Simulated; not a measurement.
# Na4Zn2As2, PBE0: a self-consistent calculation at fixed positions

Program: an electronic-structure code (development build), plane waves with its own PAW datasets. The cell is a known structure type with other elements put in, at an estimated volume. It was generated, and needn't be a real material.

## Input

Lengths are in Å, energies in eV and positions fractional. Keys for the starting density, mixing and convergence are left out.

```yaml
crystal:
  lattice:
    - [4.277126, 3.581302, 0.0]
    - [4.277126, -3.581302, 0.0]
    - [0.0, 0.0, -5.440075]
  atoms:
    - { symbol: Na, position: [0.683, 0.963, 0.722] }
    - { symbol: Na, position: [0.317, 0.037, 0.222] }
    - { symbol: Na, position: [0.963, 0.683, 0.278] }
    - { symbol: Na, position: [0.037, 0.317, 0.778] }
    - { symbol: Zn, position: [0.5052, 0.5052, 0.0] }
    - { symbol: Zn, position: [0.4948, 0.4948, 0.5] }
    - { symbol: As, position: [0.2158, 0.7842, 0.75] }
    - { symbol: As, position: [0.7842, 0.2158, 0.25] }
kpoints:
  mp_grid: { grid: [2, 2, 2], shift: [0, 0, 0] }
magnetization:
  spin_polarized: false
scf:
  occupations: { method: fermi_dirac }
hamiltonian:
  pseudopotentials: { kind: paw }
  xc: pbe0
basis:
  ecutwfc: 420
```

## Result

The hybrid ran on the mesh above. Its free energy and density were then corrected to a 4×4×4 mesh, by adding the change that a PBE run showed between the two meshes.

- Free energy: -22301.1878 eV per cell, -2787.6485 eV per atom (its zero depends on the PAW datasets)
- Valence electrons: 90
- k-points at the start of the run: 6
- Spin: not polarised

Electrons near each atom are the smooth valence density's integral over a sphere (radii in Å: Na 1.40, Zn 1.40, As 1.40). The spheres may overlap, only waves up to 11 Å⁻¹ are summed, and the values aren't ionic charges.

| Atom | Electrons |
|---|---|
| Na 1 | 8.33 |
| Na 2 | 8.33 |
| Na 3 | 8.33 |
| Na 4 | 8.33 |
| Zn 5 | 11.30 |
| Zn 6 | 11.30 |
| As 7 | 14.10 |
| As 8 | 14.10 |

Long-wave Fourier components of the smooth valence density, as its integral over the cell times exp(-iG·r), in electrons:

| h k l | d, Å | Re | Im |
|---|---|---|---|
| 0 1 0 | 5.492 | -6.57 | 0.00 |
| 1 0 0 | 5.492 | -6.57 | 0.00 |
| 1 1 0 | 4.277 | 25.8 | 0.00 |
| 0 1 1 | 3.865 | -13.0 | -2.29 |
| 0 1 -1 | 3.865 | 13.0 | -2.29 |
| 1 0 1 | 3.865 | 13.0 | -2.29 |
| 1 0 -1 | 3.865 | -13.0 | -2.29 |
| 1 -1 0 | 3.581 | -7.44 | 0.00 |
| 1 1 1 | 3.362 | 0.00 | -5.03 |
| 1 1 -1 | 3.362 | 0.00 | -5.03 |
| 1 -1 1 | 2.991 | -17.2 | 0.00 |
| 1 -1 -1 | 2.991 | 17.2 | 0.00 |
| 0 2 0 | 2.746 | 1.76 | 0.00 |
| 2 0 0 | 2.746 | 1.76 | 0.00 |

This state isn't known to be the ground state.
